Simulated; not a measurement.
# Sn4O8Cd2, a composed functional: a self-consistent calculation at fixed positions

Program: an electronic-structure code (development build), plane waves with its own PAW datasets. The cell is a known structure type with other elements put in, then strained and with its atoms displaced. It was generated, and needn't be a real material.

## Input

Lengths are in Å, energies in eV and positions fractional. Keys for the starting density, mixing and convergence are left out.

```yaml
crystal:
  lattice:
    - [-0.001684, 4.643551, 4.63844]
    - [4.642394, -0.000866, 4.637622]
    - [4.643679, 4.644019, -0.002152]
  atoms:
    - { symbol: Sn, position: [0.633548, 0.633098, 0.594579] }
    - { symbol: Sn, position: [0.123552, 0.614344, 0.607491] }
    - { symbol: Sn, position: [0.64215, 0.617545, 0.116963] }
    - { symbol: Sn, position: [0.606551, 0.124903, 0.661786] }
    - { symbol: O, position: [0.86746, 0.828388, 0.873675] }
    - { symbol: O, position: [0.841114, 0.413739, 0.371039] }
    - { symbol: O, position: [0.887124, 0.87766, 0.377539] }
    - { symbol: O, position: [0.35202, 0.847502, 0.404734] }
    - { symbol: O, position: [0.422712, 0.870583, 0.857804] }
    - { symbol: O, position: [0.433211, 0.375428, 0.365941] }
    - { symbol: O, position: [0.881002, 0.400067, 0.853963] }
    - { symbol: O, position: [0.402567, 0.350992, 0.874302] }
    - { symbol: Cd, position: [0.987825, 0.004271, 0.988449] }
    - { symbol: Cd, position: [0.288169, 0.235239, 0.222714] }
kpoints:
  mp_grid: { grid: [4, 4, 4], shift: [0.0, 0.0, 0.0] }
magnetization:
  spin_polarized: false
scf:
  occupations: { method: gaussian, width: 0.0929 }
  lower_state_search: "off"
hamiltonian:
  pseudopotentials: { kind: paw }
  xc:
    exchange: { pbe: { weight: 1.0, kappa: 0.989, mu: 0.1051 } }
    correlation: { pbe: { weight: 1.0, beta: 0.0627 } }
basis:
  ecutwfc: 420
```

## Result

- Free energy: -44487.5930 eV per cell, -3177.6852 eV per atom (its zero depends on the PAW datasets)
- Energy extrapolated to zero smearing: -44487.5835 eV per cell
- Valence electrons: 144
- k-points at the start of the run: 36
- Spin: not polarised

Electrons near each atom are the smooth valence density's integral over a sphere (radii in Å: Sn 1.40, O 0.95, Cd 1.40). The spheres may overlap, only waves up to 11 Å⁻¹ are summed, and the values aren't ionic charges.

| Atom | Electrons |
|---|---|
| Sn 1 | 12.35 |
| Sn 2 | 12.38 |
| Sn 3 | 12.47 |
| Sn 4 | 12.46 |
| O 5 | 5.67 |
| O 6 | 5.64 |
| O 7 | 5.60 |
| O 8 | 5.63 |
| O 9 | 5.63 |
| O 10 | 5.63 |
| O 11 | 5.64 |
| O 12 | 5.73 |
| Cd 13 | 18.83 |
| Cd 14 | 19.08 |

Long-wave Fourier components of the smooth valence density, as its integral over the cell times exp(-iG·r), in electrons:

| h k l | d, Å | Re | Im |
|---|---|---|---|
| 0 0 1 | 5.362 | 2.90 | 1.16 |
| 1 0 0 | 5.361 | -5.13 | 4.51 |
| 0 1 0 | 5.360 | -0.43 | 0.59 |
| 1 1 1 | 5.359 | -3.55 | -0.49 |
| 1 0 1 | 4.644 | -0.66 | 3.57 |
| 0 1 1 | 4.644 | 4.30 | -4.14 |
| 1 1 0 | 4.639 | -3.81 | 3.11 |
| 1 -1 0 | 3.284 | 27.6 | -10.6 |
| 1 1 2 | 3.284 | 27.8 | 2.48 |
| 1 0 -1 | 3.283 | 26.5 | -1.44 |
| 0 1 -1 | 3.283 | 28.5 | -8.47 |
| 2 1 1 | 3.282 | 29.5 | -1.88 |
| 1 2 1 | 3.281 | 29.2 | 2.69 |
| 0 1 2 | 2.801 | 11.5 | 29.8 |

This state isn't known to be the ground state.
